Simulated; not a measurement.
# STh, PBE: a self-consistent calculation at fixed positions

Program: an electronic-structure code (development build), plane waves with its own PAW datasets. The cell matches entry 1538652 of the Crystallography Open Database, at 0.975 times its volume per atom.

## Input

Lengths are in Å, energies in eV and positions fractional. Keys for the starting density, mixing and convergence are left out.

```yaml
crystal:
  lattice:
    - [0.0, 2.811467, 2.811467]
    - [2.811467, 0.0, 2.811467]
    - [2.811467, 2.811467, 0.0]
  atoms:
    - { symbol: S, position: [0.0, 0.0, 0.0] }
    - { symbol: Th, position: [0.5, 0.5, 0.5] }
kpoints:
  mp_grid: { grid: [6, 6, 6], shift: [0.0, 0.0, 0.0] }
magnetization:
  spin_polarized: false
scf:
  occupations: { method: fermi_dirac }
  lower_state_search: "off"
hamiltonian:
  pseudopotentials: { kind: paw }
  xc: pbe
basis:
  ecutwfc: 420
```

## Result

- Free energy: -14139.3756 eV per cell, -7069.6878 eV per atom (its zero depends on the PAW datasets)
- Energy extrapolated to zero smearing: -14139.3419 eV per cell
- Valence electrons: 18
- k-points at the start of the run: 16
- Spin: not polarised

Electrons near each atom are the smooth valence density's integral over a sphere (radii in Å: S 1.32, Th 1.40). The spheres may overlap, only waves up to 11 Å⁻¹ are summed, and the values aren't ionic charges.

| Atom | Electrons |
|---|---|
| S 1 | 5.66 |
| Th 2 | 8.68 |

Long-wave Fourier components of the smooth valence density, as its integral over the cell times exp(-iG·r), in electrons:

| h k l | d, Å | Re | Im |
|---|---|---|---|
| 0 0 1 | 3.246 | -1.47 | 0.00 |
| 0 1 0 | 3.246 | -1.47 | 0.00 |
| 1 0 0 | 3.246 | -1.47 | 0.00 |
| 1 1 1 | 3.246 | -1.47 | 0.00 |
| 0 1 1 | 2.812 | 5.64 | 0.00 |
| 1 0 1 | 2.812 | 5.64 | 0.00 |
| 1 1 0 | 2.812 | 5.64 | 0.00 |
| 1 2 1 | 1.988 | 1.82 | 0.00 |
| 2 1 1 | 1.988 | 1.82 | 0.00 |
| 0 1 -1 | 1.988 | 1.82 | 0.00 |
| 1 0 -1 | 1.988 | 1.82 | 0.00 |
| 1 1 2 | 1.988 | 1.82 | 0.00 |
| 1 -1 0 | 1.988 | 1.82 | 0.00 |
| 0 1 2 | 1.695 | -0.03 | 0.00 |

This state isn't known to be the ground state.
